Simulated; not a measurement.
# F6Rh2, PBE: a self-consistent calculation at fixed positions

Program: an electronic-structure code (development build), plane waves with its own PAW datasets. The cell is a slab in vacuum. It was generated, and needn't be a real material.

## Input

Lengths are in Å, energies in eV and positions fractional. Keys for the starting density, mixing and convergence are left out.

```yaml
crystal:
  lattice:
    - [4.855672, 0.0, 0.0]
    - [-2.431669, 4.764241, 0.0]
    - [0.0, 0.0, 11.165778]
  atoms:
    - { symbol: F, position: [0.617351, 0.733032, 0.030637] }
    - { symbol: F, position: [0.058393, 0.630689, 0.145927] }
    - { symbol: F, position: [0.529561, 0.557781, 0.273048] }
    - { symbol: F, position: [0.51237, 0.184387, 0.08938] }
    - { symbol: F, position: [0.40958, 0.00873, 0.330223] }
    - { symbol: F, position: [0.963589, 0.090032, 0.209708] }
    - { symbol: Rh, position: [0.058994, 0.949095, 0.061482] }
    - { symbol: Rh, position: [0.745453, 0.321095, 0.241887] }
kpoints:
  mp_grid: { grid: [4, 4, 1], shift: [0.0, 0.5, 0.0] }
magnetization:
  spin_polarized: false
scf:
  occupations: { method: fermi_dirac }
  lower_state_search: "off"
hamiltonian:
  pseudopotentials: { kind: paw }
  xc: pbe
basis:
  ecutwfc: 420
```

## Result

- Free energy: -17647.4036 eV per cell, -2205.9255 eV per atom (its zero depends on the PAW datasets)
- Energy extrapolated to zero smearing: -17647.3028 eV per cell
- Valence electrons: 76
- k-points at the start of the run: 8
- Spin: not polarised

Electrons near each atom are the smooth valence density's integral over a sphere (radii in Å: F 0.96, Rh 1.40). The spheres may overlap, only waves up to 11 Å⁻¹ are summed, and the values aren't ionic charges.

| Atom | Electrons |
|---|---|
| F 1 | 6.63 |
| F 2 | 6.70 |
| F 3 | 6.59 |
| F 4 | 6.67 |
| F 5 | 6.60 |
| F 6 | 6.68 |
| Rh 7 | 16.24 |
| Rh 8 | 16.24 |

Long-wave Fourier components of the smooth valence density, as the integral over the cell of the density times exp(-iG·r), in electrons:

| h k l | d, Å | Re | Im |
|---|---|---|---|
| 0 0 1 | 11.166 | 29.9 | -52.4 |
| 0 0 2 | 5.583 | -12.3 | -21.9 |
| 0 1 0 | 4.764 | 10.4 | -4.10 |
| 0 1 1 | 4.382 | -0.57 | 4.61 |
| 0 1 -1 | 4.382 | 18.9 | 8.07 |
| 1 -1 0 | 4.328 | 0.26 | -16.4 |
| 1 0 0 | 4.325 | 1.08 | 9.99 |
| 1 -1 1 | 4.035 | -1.08 | -0.57 |
| 1 -1 -1 | 4.035 | 20.7 | -13.9 |
| 1 0 1 | 4.033 | 19.2 | 1.80 |
| 1 0 -1 | 4.033 | -0.09 | 1.09 |
| 0 0 3 | 3.722 | 6.21 | -0.59 |
| 0 1 2 | 3.624 | 13.7 | 12.0 |
| 0 1 -2 | 3.624 | 11.4 | 20.7 |

This state isn't known to be the ground state.
